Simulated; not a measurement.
# Pt4Ir4P4, r2SCAN: a self-consistent calculation at fixed positions

Program: an electronic-structure code (development build), plane waves with its own PAW datasets. The cell is a known structure type with other elements put in, then strained and with its atoms displaced. It was generated, and needn't be a real material.

## Input

Lengths are in Å, energies in eV and positions fractional. Keys for the starting density, mixing and convergence are left out.

```yaml
crystal:
  lattice:
    - [6.328886, 0.019865, -0.039745]
    - [0.011632, 3.752963, -0.01858]
    - [-0.044793, -0.03576, 7.070365]
  atoms:
    - { symbol: Pt, position: [0.110708, 0.307362, 0.400906] }
    - { symbol: Pt, position: [0.380325, 0.776917, 0.954699] }
    - { symbol: Pt, position: [0.651825, 0.321108, 0.025331] }
    - { symbol: Pt, position: [0.843087, 0.809972, 0.578575] }
    - { symbol: Ir, position: [0.016568, 0.228504, 0.802189] }
    - { symbol: Ir, position: [0.473249, 0.766577, 0.348458] }
    - { symbol: Ir, position: [0.549457, 0.202945, 0.682906] }
    - { symbol: Ir, position: [0.949303, 0.719059, 0.149959] }
    - { symbol: P, position: [0.767889, 0.213329, 0.398692] }
    - { symbol: P, position: [0.787554, 0.757412, 0.867467] }
    - { symbol: P, position: [0.229901, 0.222716, 0.122312] }
    - { symbol: P, position: [0.247952, 0.717401, 0.636201] }
kpoints:
  mp_grid: { grid: [3, 5, 3], shift: [0.5, 0.5, 0.5] }
magnetization:
  spin_polarized: false
scf:
  occupations: { method: methfessel_paxton, width: 0.0782 }
  lower_state_search: "off"
hamiltonian:
  pseudopotentials: { kind: paw }
  xc: r2scan
basis:
  ecutwfc: 500
```

## Result

- Free energy: -100973.9043 eV per cell, -8414.4920 eV per atom (its zero depends on the PAW datasets)
- Energy extrapolated to zero smearing: -100973.9044 eV per cell
- Valence electrons: 160
- k-points at the start of the run: 23
- Spin: not polarised

Electrons near each atom are the smooth valence density's integral over a sphere (radii in Å: Pt 1.40, Ir 1.40, P 1.39). The spheres may overlap, only waves up to 11 Å⁻¹ are summed, and the values aren't ionic charges.

| Atom | Electrons |
|---|---|
| Pt 1 | 17.63 |
| Pt 2 | 17.45 |
| Pt 3 | 17.59 |
| Pt 4 | 18.04 |
| Ir 5 | 16.28 |
| Ir 6 | 15.91 |
| Ir 7 | 16.24 |
| Ir 8 | 16.27 |
| P 9 | 5.84 |
| P 10 | 6.29 |
| P 11 | 5.38 |
| P 12 | 4.93 |

Long-wave Fourier components of the smooth valence density, as its integral over the cell times exp(-iG·r), in electrons:

| h k l | d, Å | Re | Im |
|---|---|---|---|
| 0 0 1 | 7.070 | 2.67 | 4.65 |
| 1 0 0 | 6.328 | 2.10 | 10.3 |
| 1 0 -1 | 4.745 | -1.45 | 2.91 |
| 1 0 1 | 4.686 | -16.5 | -2.69 |
| 0 1 0 | 3.753 | 1.50 | 1.38 |
| 0 0 2 | 3.535 | 9.12 | 2.49 |
| 0 1 -1 | 3.329 | -21.2 | -9.21 |
| 0 1 1 | 3.301 | 8.81 | 11.2 |
| 1 1 0 | 3.237 | -2.87 | -4.64 |
| 1 -1 0 | 3.219 | -4.74 | 7.25 |
| 2 0 0 | 3.164 | 24.4 | 2.14 |
| 1 0 -2 | 3.103 | -30.3 | 8.36 |
| 1 0 2 | 3.070 | 13.9 | -0.39 |
| 1 1 -1 | 2.960 | 27.3 | -13.8 |

This state isn't known to be the ground state.
